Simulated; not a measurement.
# Cu5Ho, r2SCAN: a self-consistent calculation at fixed positions

Program: an electronic-structure code (development build), plane waves with its own PAW datasets. The cell is a known structure type with other elements put in, then strained and with its atoms displaced. It was generated, and needn't be a real material.

## Input

Lengths are in Å, energies in eV and positions fractional. Keys for the starting density, mixing and convergence are left out.

```yaml
crystal:
  lattice:
    - [2.575688, 4.344066, -0.142107]
    - [-2.479145, 4.288326, -0.070241]
    - [-0.059365, -0.101272, 4.115398]
  atoms:
    - { symbol: Cu, position: [0.283193, 0.375134, 0.004907], spin: 1.0 }
    - { symbol: Cu, position: [0.655435, 0.622787, 0.996628], spin: -1.0 }
    - { symbol: Cu, position: [0.505198, 0.478991, 0.423521], spin: 1.0 }
    - { symbol: Cu, position: [0.469187, 0.995493, 0.499755], spin: -1.0 }
    - { symbol: Cu, position: [0.041006, 0.467539, 0.497884], spin: 1.0 }
    - { symbol: Ho, position: [0.032648, 0.008174, 0.138748], spin: -4.0 }
kpoints:
  mp_grid: { grid: [4, 4, 5], shift: [0.0, 0.0, 0.0] }
magnetization:
  spin_polarized: true
scf:
  occupations: { method: fermi_dirac }
hamiltonian:
  pseudopotentials: { kind: paw }
  xc: r2scan
basis:
  ecutwfc: 500
```

## Result

- Free energy: -44487.6655 eV per cell, -7414.6109 eV per atom (its zero depends on the PAW datasets)
- Energy extrapolated to zero smearing: -44487.5934 eV per cell
- Valence electrons: 116
- k-points at the start of the run: 42
- Spin: collinear
- Total spin moment of the cell: about -4.0 μB

Electrons near each atom are the smooth valence density's integral over a sphere (radii in Å: Cu 1.40, Ho 1.40). The spheres may overlap, only waves up to 11 Å⁻¹ are summed, and the values aren't ionic charges. The spin moments are the program's own, from other spheres that don't overlap.

| Atom | Electrons | Spin moment, μB |
|---|---|---|
| Cu 1 | 18.94 | 0.00 |
| Cu 2 | 18.78 | 0.00 |
| Cu 3 | 19.04 | -0.01 |
| Cu 4 | 18.80 | -0.01 |
| Cu 5 | 18.88 | -0.01 |
| Ho 6 | 18.92 | -3.84 |

Long-wave Fourier components of the smooth valence density, as the integral over the cell of the density times exp(-iG·r), in electrons:

| h k l | d, Å | Re | Im |
|---|---|---|---|
| 1 0 0 | 4.400 | -13.5 | -12.8 |
| 0 1 0 | 4.320 | -23.4 | -6.08 |
| 1 1 0 | 4.311 | -12.3 | -7.76 |
| 0 0 1 | 4.111 | -4.13 | -20.3 |
| 1 0 -1 | 3.080 | 13.3 | 5.85 |
| 1 1 -1 | 3.050 | 15.2 | 13.2 |
| 0 1 -1 | 2.979 | 2.31 | 6.93 |
| 0 1 1 | 2.977 | -1.66 | 0.41 |
| 1 0 1 | 2.933 | 7.69 | -1.26 |
| 1 1 1 | 2.905 | 12.3 | -19.0 |
| 1 -1 0 | 2.526 | 23.9 | 4.31 |
| 2 1 0 | 2.521 | 21.3 | 13.5 |
| 1 2 0 | 2.476 | 22.0 | -2.87 |
| 2 1 -1 | 2.206 | 43.6 | -0.10 |

This state isn't known to be the ground state. An open f shell has many self-consistent states, and a run often ends in a higher one.
